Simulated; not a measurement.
# O4Br2Cd2Bi2, HSE06: a self-consistent calculation at fixed positions

Program: an electronic-structure code (development build), plane waves with its own PAW datasets. The cell is a known structure type with other elements put in, at an estimated volume. It was generated, and needn't be a real material.

## Input

Lengths are in Å, energies in eV and positions fractional. Keys for the starting density, mixing and convergence are left out.

```yaml
crystal:
  lattice:
    - [7.693367, 0.0, 0.0]
    - [0.0, 4.197295, 0.0]
    - [-1.227909, 0.0, 6.019742]
  atoms:
    - { symbol: O, position: [0.864, 0.25, 0.513] }
    - { symbol: O, position: [0.136, 0.75, 0.487] }
    - { symbol: O, position: [0.4, 0.25, 0.555] }
    - { symbol: O, position: [0.6, 0.75, 0.445] }
    - { symbol: Br, position: [0.8182, 0.75, 0.036] }
    - { symbol: Br, position: [0.1818, 0.25, 0.964] }
    - { symbol: Cd, position: [0.9092, 0.75, 0.6637] }
    - { symbol: Cd, position: [0.0908, 0.25, 0.3363] }
    - { symbol: Bi, position: [0.5954, 0.25, 0.3101] }
    - { symbol: Bi, position: [0.4046, 0.75, 0.6899] }
kpoints:
  mp_grid: { grid: [1, 3, 2], shift: [0, 0, 0] }
magnetization:
  spin_polarized: false
scf:
  occupations: { method: fermi_dirac }
hamiltonian:
  pseudopotentials: { kind: paw }
  xc: hse06
basis:
  ecutwfc: 420
```

## Result

The hybrid ran on the mesh above. Its free energy and density were then corrected to a 3×4×3 mesh, by adding the change that a PBE run showed between the two meshes.

- Free energy: -49156.3748 eV per cell, -4915.6375 eV per atom (its zero depends on the PAW datasets)
- Valence electrons: 108
- k-points at the start of the run: 4
- Spin: not polarised

Electrons near each atom are the smooth valence density's integral over a sphere (radii in Å: O 0.95, Br 1.40, Cd 1.40, Bi 1.40). The spheres may overlap, only waves up to 11 Å⁻¹ are summed, and the values aren't ionic charges.

| Atom | Electrons |
|---|---|
| O 1 | 5.66 |
| O 2 | 5.66 |
| O 3 | 5.68 |
| O 4 | 5.68 |
| Br 5 | 6.16 |
| Br 6 | 6.16 |
| Cd 7 | 18.69 |
| Cd 8 | 18.69 |
| Bi 9 | 12.67 |
| Bi 10 | 12.67 |

Long-wave Fourier components of the smooth valence density, as the integral over the cell of the density times exp(-iG·r), in electrons:

| h k l | d, Å | Re | Im |
|---|---|---|---|
| 1 0 0 | 7.538 | 12.8 | 0.00 |
| 0 0 1 | 6.020 | -38.3 | 0.00 |
| 1 0 -1 | 5.242 | -2.36 | 0.00 |
| 1 0 1 | 4.303 | -3.52 | 0.00 |
| 2 0 0 | 3.769 | 16.1 | 0.00 |
| 1 1 0 | 3.667 | -11.1 | 0.00 |
| 1 -1 0 | 3.667 | 11.1 | 0.00 |
| 2 0 -1 | 3.527 | 26.5 | 0.00 |
| 0 1 1 | 3.443 | -35.9 | 0.00 |
| 0 1 -1 | 3.443 | 35.9 | 0.00 |
| 1 1 -1 | 3.276 | 5.38 | 0.00 |
| 1 -1 -1 | 3.276 | -5.38 | 0.00 |
| 1 0 -2 | 3.010 | -5.54 | 0.00 |
| 0 0 2 | 3.010 | -2.98 | 0.00 |

This state isn't known to be the ground state.
